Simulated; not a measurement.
# Tl2Se4Fe4, PBE +U: a self-consistent calculation at fixed positions

Program: an electronic-structure code (development build), plane waves with its own PAW datasets. The cell is a known structure type with other elements put in, at an estimated volume. It was generated, and needn't be a real material.

## Input

Lengths are in Å, energies in eV and positions fractional. Keys for the starting density, mixing and convergence are left out.

```yaml
crystal:
  lattice:
    - [3.89496, 3.89496, 0.0]
    - [-3.89496, 3.89496, 0.0]
    - [1.94748, 1.94748, -6.831531]
  atoms:
    - { symbol: Tl, position: [0.0, 0.0, 0.0] }
    - { symbol: Tl, position: [0.5, 0.5, 0.0] }
    - { symbol: Se, position: [0.3537, 0.0, 0.2926] }
    - { symbol: Se, position: [0.8537, 0.5, 0.2926] }
    - { symbol: Se, position: [0.1463, 0.5, 0.7074] }
    - { symbol: Se, position: [0.6463, 0.0, 0.7074] }
    - { symbol: Fe, position: [0.0, 0.75, 0.5], spin: 4.0 }
    - { symbol: Fe, position: [0.5, 0.25, 0.5], spin: -4.0 }
    - { symbol: Fe, position: [0.0, 0.25, 0.5], spin: 4.0 }
    - { symbol: Fe, position: [0.5, 0.75, 0.5], spin: -4.0 }
kpoints:
  mp_grid: { grid: [4, 3, 3], shift: [0.0, 0.5, 0.5] }
magnetization:
  spin_polarized: true
scf:
  occupations: { method: fermi_dirac }
hamiltonian:
  pseudopotentials: { kind: paw }
  xc: pbe
  hubbard:
    sites: [{ species: Fe, l: d, u_eff: 2.51 }]
    projectors: all-electron-ortho-atomic
basis:
  ecutwfc: 420
```

## Result

- Free energy: -62682.8916 eV per cell, -6268.2892 eV per atom (its zero depends on the PAW datasets)
- Energy extrapolated to zero smearing: -62682.8766 eV per cell
- Valence electrons: 154
- k-points at the start of the run: 19 (the crystal's symmetry wasn't imposed)
- Spin: collinear
- Total spin moment of the cell: about 0.0 μB

Electrons near each atom are the smooth valence density's integral over a sphere (radii in Å: Tl 1.40, Se 1.40, Fe 1.40). The spheres may overlap, only waves up to 11 Å⁻¹ are summed, and the values aren't ionic charges. The spin moments are the program's own, from other spheres that don't overlap.

| Atom | Electrons | Spin moment, μB |
|---|---|---|
| Tl 1 | 11.13 | 0.00 |
| Tl 2 | 11.13 | 0.00 |
| Se 3 | 15.28 | 0.00 |
| Se 4 | 15.28 | 0.00 |
| Se 5 | 15.28 | 0.00 |
| Se 6 | 15.28 | 0.00 |
| Fe 7 | 15.72 | 2.78 |
| Fe 8 | 15.72 | -2.78 |
| Fe 9 | 15.71 | 2.85 |
| Fe 10 | 15.71 | -2.85 |

Long-wave Fourier components of the smooth valence density, as its integral over the cell times exp(-iG·r), in electrons:

| h k l | d, Å | Re | Im |
|---|---|---|---|
| 0 0 1 | 6.832 | -52.4 | 0.00 |
| 1 1 0 | 3.746 | -13.1 | 0.04 |
| 1 1 1 | 3.746 | -13.1 | -0.04 |
| 1 -1 0 | 3.746 | -13.1 | -0.04 |
| 1 -1 1 | 3.746 | -13.1 | 0.04 |
| 0 0 2 | 3.416 | 23.9 | 0.00 |
| 1 1 2 | 2.960 | 53.7 | -0.02 |
| 1 1 -1 | 2.960 | 53.7 | 0.02 |
| 1 -1 2 | 2.960 | 53.7 | 0.02 |
| 1 -1 -1 | 2.960 | 53.7 | -0.02 |
| 0 2 0 | 2.754 | 10.2 | 0.00 |
| 2 0 1 | 2.754 | 10.3 | 0.00 |
| 0 2 1 | 2.554 | 42.6 | 0.00 |
| 0 2 -1 | 2.554 | 42.6 | 0.00 |

A later search on this cell and these settings reached a state 2.0 meV per atom lower, so the state above isn't the ground state.
